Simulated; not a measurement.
# NaWP3, a composed functional: a self-consistent calculation at fixed positions

Program: an electronic-structure code (development build), plane waves with its own PAW datasets. The cell is a known structure type with other elements put in, then strained and with its atoms displaced. It was generated, and needn't be a real material.

## Input

Lengths are in Å, energies in eV and positions fractional. Keys for the starting density, mixing and convergence are left out.

```yaml
crystal:
  lattice:
    - [4.512563, -0.018574, -0.018651]
    - [-0.018574, 4.519138, 0.011271]
    - [-0.018651, 0.011271, 4.497823]
  atoms:
    - { symbol: Na, position: [0.979439, 0.009259, 0.003192] }
    - { symbol: W, position: [0.496971, 0.482019, 0.501592] }
    - { symbol: P, position: [0.4714, 0.505439, 0.002201] }
    - { symbol: P, position: [0.997355, 0.509067, 0.519007] }
    - { symbol: P, position: [0.482906, 0.001983, 0.505937] }
kpoints:
  mp_grid: { grid: [2, 2, 2], shift: [0, 0, 0] }
magnetization:
  spin_polarized: false
scf:
  occupations: { method: fermi_dirac }
hamiltonian:
  pseudopotentials: { kind: paw }
  xc: { exchange: pbe, correlation: pbe, exx: { coeff: 0.325 } }
basis:
  ecutwfc: 420
```

## Result

The hybrid ran on the mesh above. Its free energy and density were then corrected to a 4×4×4 mesh, by adding the change that a PBE run showed between the two meshes.

- Free energy: -14137.4366 eV per cell, -2827.4873 eV per atom (its zero depends on the PAW datasets)
- Valence electrons: 38
- k-points at the start of the run: 8
- Spin: not polarised

Electrons near each atom are the smooth valence density's integral over a sphere (radii in Å: Na 1.40, W 1.40, P 1.39). The spheres may overlap, only waves up to 11 Å⁻¹ are summed, and the values aren't ionic charges.

| Atom | Electrons |
|---|---|
| Na 1 | 8.22 |
| W 2 | 13.35 |
| P 3 | 4.85 |
| P 4 | 4.82 |
| P 5 | 4.83 |

Long-wave Fourier components of the smooth valence density, as its integral over the cell times exp(-iG·r), in electrons:

| h k l | d, Å | Re | Im |
|---|---|---|---|
| 0 1 0 | 4.519 | -5.92 | -1.41 |
| 1 0 0 | 4.512 | -5.91 | -0.05 |
| 0 0 1 | 4.498 | -5.85 | 0.39 |
| 1 -1 0 | 3.206 | 12.5 | 0.54 |
| 1 0 -1 | 3.199 | 12.6 | 0.88 |
| 0 1 1 | 3.196 | 12.5 | 0.16 |
| 1 1 0 | 3.180 | 12.5 | 1.72 |
| 0 1 -1 | 3.180 | 12.5 | 0.84 |
| 1 0 1 | 3.172 | 12.5 | 0.82 |
| 1 -1 -1 | 2.622 | 3.55 | 2.51 |
| 1 1 -1 | 2.599 | 3.70 | 0.11 |
| 1 -1 1 | 2.599 | 3.65 | 1.97 |
| 1 1 1 | 2.594 | 3.72 | -0.41 |
| 0 2 0 | 2.260 | 12.5 | 0.22 |

This state isn't known to be the ground state.
